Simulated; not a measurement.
# N8Ge6, r2SCAN: a self-consistent calculation at fixed positions

Program: an electronic-structure code (development build), plane waves with its own PAW datasets. The cell is a slab in vacuum. It was generated, and needn't be a real material.

## Input

Lengths are in Å, energies in eV and positions fractional. Keys for the starting density, mixing and convergence are left out.

```yaml
crystal:
  lattice:
    - [6.055393, 0.0, 0.0]
    - [-2.103499, 5.681621, 0.0]
    - [0.0, 0.0, 21.39703337]
  atoms:
    - { symbol: "N", position: [0.19879, 0.198324, 0.55522316] }
    - { symbol: "N", position: [0.19, 0.701651, 0.5299478] }
    - { symbol: "N", position: [0.661228, 0.607357, 0.53946368] }
    - { symbol: "N", position: [0.352287, 0.411205, 0.42240081] }
    - { symbol: "N", position: [0.44364, 0.937458, 0.41353454] }
    - { symbol: "N", position: [0.927929, 0.935543, 0.44063351] }
    - { symbol: "N", position: [0.855526, 0.411827, 0.42447147] }
    - { symbol: "N", position: [0.667419, 0.11189, 0.54180427] }
    - { symbol: Ge, position: [0.906694, 0.653312, 0.48548049] }
    - { symbol: Ge, position: [0.222112, 0.094535, 0.39725133] }
    - { symbol: Ge, position: [0.914673, 0.171327, 0.60274867] }
    - { symbol: Ge, position: [0.348302, 0.984203, 0.57417143] }
    - { symbol: Ge, position: [0.716474, 0.101229, 0.45381746] }
    - { symbol: Ge, position: [0.340282, 0.470796, 0.51650401] }
kpoints:
  mp_grid: { grid: [3, 3, 1], shift: [0.5, 0.0, 0.0] }
magnetization:
  spin_polarized: false
scf:
  occupations: { method: fermi_dirac, width: 0.0252 }
  lower_state_search: "off"
hamiltonian:
  pseudopotentials: { kind: paw }
  xc: r2scan
efield:
  axis: 3
  dipole_correction: true
basis:
  ecutwfc: 500
```

## Result

- Free energy: -28884.4024 eV per cell, -2063.1716 eV per atom (its zero depends on the PAW datasets)
- Energy extrapolated to zero smearing: -28884.3933 eV per cell
- Valence electrons: 124
- k-points at the start of the run: 5
- Spin: not polarised

Electrons near each atom are the smooth valence density's integral over a sphere (radii in Å: N 1.02, Ge 1.40). The spheres may overlap, only waves up to 11 Å⁻¹ are summed, and the values aren't ionic charges.

| Atom | Electrons |
|---|---|
| N 1 | 5.09 |
| N 2 | 4.94 |
| N 3 | 4.81 |
| N 4 | 4.58 |
| N 5 | 4.76 |
| N 6 | 4.92 |
| N 7 | 4.70 |
| N 8 | 4.91 |
| Ge 9 | 13.93 |
| Ge 10 | 13.34 |
| Ge 11 | 13.00 |
| Ge 12 | 13.45 |
| Ge 13 | 13.98 |
| Ge 14 | 13.83 |

Long-wave Fourier components of the smooth valence density, as its integral over the cell times exp(-iG·r), in electrons:

| h k l | d, Å | Re | Im |
|---|---|---|---|
| 0 0 1 | 21.397 | -112 | -1.48 |
| 0 0 2 | 10.698 | 81.1 | 2.29 |
| 0 0 3 | 7.132 | -41.7 | -1.96 |
| 0 1 0 | 5.682 | 19.3 | -17.0 |
| 1 0 0 | 5.679 | 4.82 | -7.41 |
| 0 1 1 | 5.491 | -13.3 | 12.6 |
| 0 1 -1 | 5.491 | -15.5 | 13.2 |
| 1 0 1 | 5.489 | -4.78 | 6.96 |
| 1 0 -1 | 5.489 | -2.22 | 4.09 |
| 0 0 4 | 5.349 | 6.40 | 0.41 |
| 0 1 2 | 5.018 | 0.24 | -1.71 |
| 0 1 -2 | 5.018 | 2.99 | -2.96 |
| 1 0 2 | 5.016 | -0.25 | -1.56 |
| 1 0 -2 | 5.016 | 0.98 | 0.24 |

This state isn't known to be the ground state.
